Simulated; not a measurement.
# V2O8Mo, a composed functional: a self-consistent calculation at fixed positions

Program: an electronic-structure code (development build), plane waves with its own PAW datasets. The cell is strained, with displaced atoms. It was generated, and needn't be a real material.

## Input

Lengths are in Å, energies in eV and positions fractional. Keys for the starting density, mixing and convergence are left out.

```yaml
crystal:
  lattice:
    - [-0.049049, 3.666861, -0.016761]
    - [10.126607, -1.964859, -0.152214]
    - [0.068377, 0.019123, -4.312214]
  atoms:
    - { symbol: V, position: [0.201236, 0.378599, 0.016881] }
    - { symbol: V, position: [0.823783, 0.617105, 0.002131] }
    - { symbol: O, position: [0.115139, 0.364295, 0.441503] }
    - { symbol: O, position: [0.828191, 0.629243, 0.497891] }
    - { symbol: O, position: [0.071752, 0.195402, 0.888561] }
    - { symbol: O, position: [0.895942, 0.81221, 0.851334] }
    - { symbol: Mo, position: [0.974632, 0.01467, 0.000545] }
    - { symbol: O, position: [0.677856, 0.390248, 0.858349] }
    - { symbol: O, position: [0.32331, 0.614281, 0.867252] }
    - { symbol: O, position: [0.009667, 0.009211, 0.401275] }
    - { symbol: O, position: [0.523921, 0.004225, 0.065003] }
kpoints:
  mp_grid: { grid: [5, 2, 4], shift: [0.5, 0.5, 0.0] }
magnetization:
  spin_polarized: false
scf:
  occupations: { method: fermi_dirac, width: 0.0663 }
  lower_state_search: "off"
hamiltonian:
  pseudopotentials: { kind: paw }
  xc: { exchange: { rpbe: 0.3, b88: 0.7 }, correlation: vwn5 }
basis:
  ecutwfc: 420
```

## Result

- Free energy: -15511.6997 eV per cell, -1410.1545 eV per atom (its zero depends on the PAW datasets)
- Energy extrapolated to zero smearing: -15511.6788 eV per cell
- Valence electrons: 88
- k-points at the start of the run: 20
- Spin: not polarised

Electrons near each atom are the smooth valence density's integral over a sphere (radii in Å: V 1.40, O 0.95, Mo 1.40). The spheres may overlap, only waves up to 11 Å⁻¹ are summed, and the values aren't ionic charges.

| Atom | Electrons |
|---|---|
| V 1 | 12.70 |
| V 2 | 12.31 |
| O 3 | 5.47 |
| O 4 | 5.40 |
| O 5 | 5.69 |
| O 6 | 5.49 |
| Mo 7 | 14.12 |
| O 8 | 5.61 |
| O 9 | 5.61 |
| O 10 | 5.72 |
| O 11 | 5.94 |

Long-wave Fourier components of the smooth valence density, as its integral over the cell times exp(-iG·r), in electrons:

| h k l | d, Å | Re | Im |
|---|---|---|---|
| 0 1 0 | 10.096 | -5.90 | -2.03 |
| 0 2 0 | 5.048 | 15.4 | -2.51 |
| 0 0 1 | 4.310 | 33.8 | 7.12 |
| 0 1 1 | 4.011 | -2.84 | -7.94 |
| 0 1 -1 | 3.919 | 2.85 | 4.48 |
| 1 -1 0 | 3.624 | 21.9 | 3.45 |
| 1 0 0 | 3.590 | 25.3 | 3.24 |
| 0 3 0 | 3.365 | 32.2 | -2.18 |
| 0 2 1 | 3.331 | 7.98 | -9.97 |
| 1 -2 0 | 3.256 | -10.4 | 3.91 |
| 0 2 -1 | 3.227 | 5.56 | 6.85 |
| 1 1 0 | 3.184 | -9.54 | -0.27 |
| 1 0 1 | 2.779 | 0.33 | 0.28 |
| 1 -1 1 | 2.779 | 8.97 | 4.99 |

This state isn't known to be the ground state.
